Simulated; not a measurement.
# Dy2Cl2O4H4, PBE: a self-consistent calculation at fixed positions

Program: an electronic-structure code (development build), plane waves with its own PAW datasets. The cell is strained, with displaced atoms. It was generated, and needn't be a real material.

## Input

Lengths are in Å, energies in eV and positions fractional. Keys for the starting density, mixing and convergence are left out.

```yaml
crystal:
  lattice:
    - [6.440095, -0.06784, -0.289792]
    - [-0.039931, 3.759797, -0.083465]
    - [-2.423412, -0.12161, 6.036352]
  atoms:
    - { symbol: Dy, position: [0.289241, 0.250765, 0.116124] }
    - { symbol: Dy, position: [0.71358, 0.750482, 0.884114] }
    - { symbol: Cl, position: [0.235155, 0.751952, 0.432358] }
    - { symbol: Cl, position: [0.764198, 0.251696, 0.570088] }
    - { symbol: O, position: [0.104545, 0.751456, 0.91111] }
    - { symbol: O, position: [0.898344, 0.252583, 0.092265] }
    - { symbol: H, position: [0.122758, 0.751426, 0.771705] }
    - { symbol: H, position: [0.875924, 0.250131, 0.231839] }
    - { symbol: O, position: [0.551, 0.746048, 0.161377] }
    - { symbol: O, position: [0.447856, 0.253015, 0.835734] }
    - { symbol: H, position: [0.668964, 0.748702, 0.303265] }
    - { symbol: H, position: [0.334219, 0.251356, 0.699136] }
kpoints:
  mp_grid: { grid: [3, 5, 3], shift: [0.0, 0.0, 0.0] }
magnetization:
  spin_polarized: false
scf:
  occupations: { method: fermi_dirac }
  lower_state_search: "off"
hamiltonian:
  pseudopotentials: { kind: paw }
  xc: pbe
basis:
  ecutwfc: 420
```

## Result

- Free energy: -25707.6886 eV per cell, -2142.3074 eV per atom (its zero depends on the PAW datasets)
- Energy extrapolated to zero smearing: -25706.8921 eV per cell
- Valence electrons: 82
- k-points at the start of the run: 23
- Spin: not polarised

Electrons near each atom are the smooth valence density's integral over a sphere (radii in Å: Dy 1.40, Cl 1.28, O 0.95, H 0.66). The spheres may overlap, only waves up to 11 Å⁻¹ are summed, and the values aren't ionic charges.

| Atom | Electrons |
|---|---|
| Dy 1 | 17.77 |
| Dy 2 | 17.76 |
| Cl 3 | 6.24 |
| Cl 4 | 6.24 |
| O 5 | 5.88 |
| O 6 | 5.86 |
| H 7 | 1.06 |
| H 8 | 1.02 |
| O 9 | 5.88 |
| O 10 | 5.92 |
| H 11 | 1.19 |
| H 12 | 1.30 |

Long-wave Fourier components of the smooth valence density, as its integral over the cell times exp(-iG·r), in electrons:

| h k l | d, Å | Re | Im |
|---|---|---|---|
| 0 0 1 | 5.916 | 30.0 | 0.02 |
| 1 0 0 | 5.865 | -8.40 | -0.04 |
| 1 0 -1 | 5.444 | 13.0 | -0.04 |
| 0 1 0 | 3.756 | -0.29 | 0.00 |
| 1 0 1 | 3.502 | -17.5 | -0.01 |
| 0 1 -1 | 3.242 | 11.2 | -0.01 |
| 1 0 -2 | 3.235 | 18.8 | -0.34 |
| 1 -1 0 | 3.219 | 15.6 | -0.28 |
| 2 0 -1 | 3.210 | -11.9 | 0.49 |
| 1 1 0 | 3.110 | -15.0 | 0.13 |
| 0 1 1 | 3.104 | -11.3 | 0.24 |
| 1 1 -1 | 3.104 | -13.2 | 0.19 |
| 1 -1 -1 | 3.079 | 13.4 | -0.05 |
| 0 0 2 | 2.958 | 5.21 | -0.19 |

This state isn't known to be the ground state.
